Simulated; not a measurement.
# SnSi2O6Mg, r2SCAN: a self-consistent calculation at fixed positions

Program: an electronic-structure code (development build), plane waves with its own PAW datasets. The cell is a known structure type with other elements put in, at an estimated volume. It was generated, and needn't be a real material.

## Input

Lengths are in Å, energies in eV and positions fractional. Keys for the starting density, mixing and convergence are left out.

```yaml
crystal:
  lattice:
    - [2.500255, 4.330567, 0.0]
    - [-2.500255, 4.330567, 0.0]
    - [-2.500255, 1.443519, 5.286995]
  atoms:
    - { symbol: Sn, position: [0.5, 0.0, 0.5] }
    - { symbol: Si, position: [0.27, 0.46, 0.81] }
    - { symbol: Si, position: [0.73, 0.54, 0.19] }
    - { symbol: O, position: [0.524, 0.243, 0.735] }
    - { symbol: O, position: [0.233, 0.789, 0.735] }
    - { symbol: O, position: [0.978, 0.498, 0.735] }
    - { symbol: O, position: [0.476, 0.757, 0.265] }
    - { symbol: O, position: [0.767, 0.211, 0.265] }
    - { symbol: O, position: [0.022, 0.502, 0.265] }
    - { symbol: Mg, position: [0.0, 0.0, 0.0] }
kpoints:
  mp_grid: { grid: [4, 5, 4], shift: [0.5, 0.0, 0.5] }
magnetization:
  spin_polarized: false
scf:
  occupations: { method: fermi_dirac }
  lower_state_search: "off"
hamiltonian:
  pseudopotentials: { kind: paw }
  xc: r2scan
basis:
  ecutwfc: 500
```

## Result

- Free energy: -12653.8096 eV per cell, -1265.3810 eV per atom (its zero depends on the PAW datasets)
- Energy extrapolated to zero smearing: -12653.8074 eV per cell
- Valence electrons: 68
- k-points at the start of the run: 40
- Spin: not polarised

Electrons near each atom are the smooth valence density's integral over a sphere (radii in Å: Sn 1.40, Si 1.40, O 0.95, Mg 1.40). The spheres may overlap, only waves up to 11 Å⁻¹ are summed, and the values aren't ionic charges.

| Atom | Electrons |
|---|---|
| Sn 1 | 12.23 |
| Si 2 | 9.52 |
| Si 3 | 9.52 |
| O 4 | 6.02 |
| O 5 | 6.02 |
| O 6 | 6.02 |
| O 7 | 6.02 |
| O 8 | 6.02 |
| O 9 | 6.02 |
| Mg 10 | 8.93 |

Long-wave Fourier components of the smooth valence density, as its integral over the cell times exp(-iG·r), in electrons:

| h k l | d, Å | Re | Im |
|---|---|---|---|
| 0 0 1 | 5.287 | -4.20 | 0.00 |
| 1 0 0 | 4.178 | -1.43 | 0.00 |
| 0 1 1 | 4.178 | -1.43 | 0.00 |
| 1 1 0 | 4.178 | -1.43 | 0.00 |
| 1 0 -1 | 3.801 | 6.86 | 0.00 |
| 0 1 0 | 3.801 | 6.86 | 0.00 |
| 1 1 1 | 3.801 | 6.86 | 0.00 |
| 1 0 1 | 2.925 | 22.9 | 0.00 |
| 0 1 2 | 2.925 | 22.9 | 0.00 |
| 1 1 -1 | 2.925 | 22.9 | 0.00 |
| 0 0 2 | 2.643 | -12.1 | 0.00 |
| 0 1 -1 | 2.559 | -0.91 | 0.00 |
| 1 0 -2 | 2.559 | -0.91 | 0.00 |
| 1 1 2 | 2.559 | -0.91 | 0.00 |

This state isn't known to be the ground state.
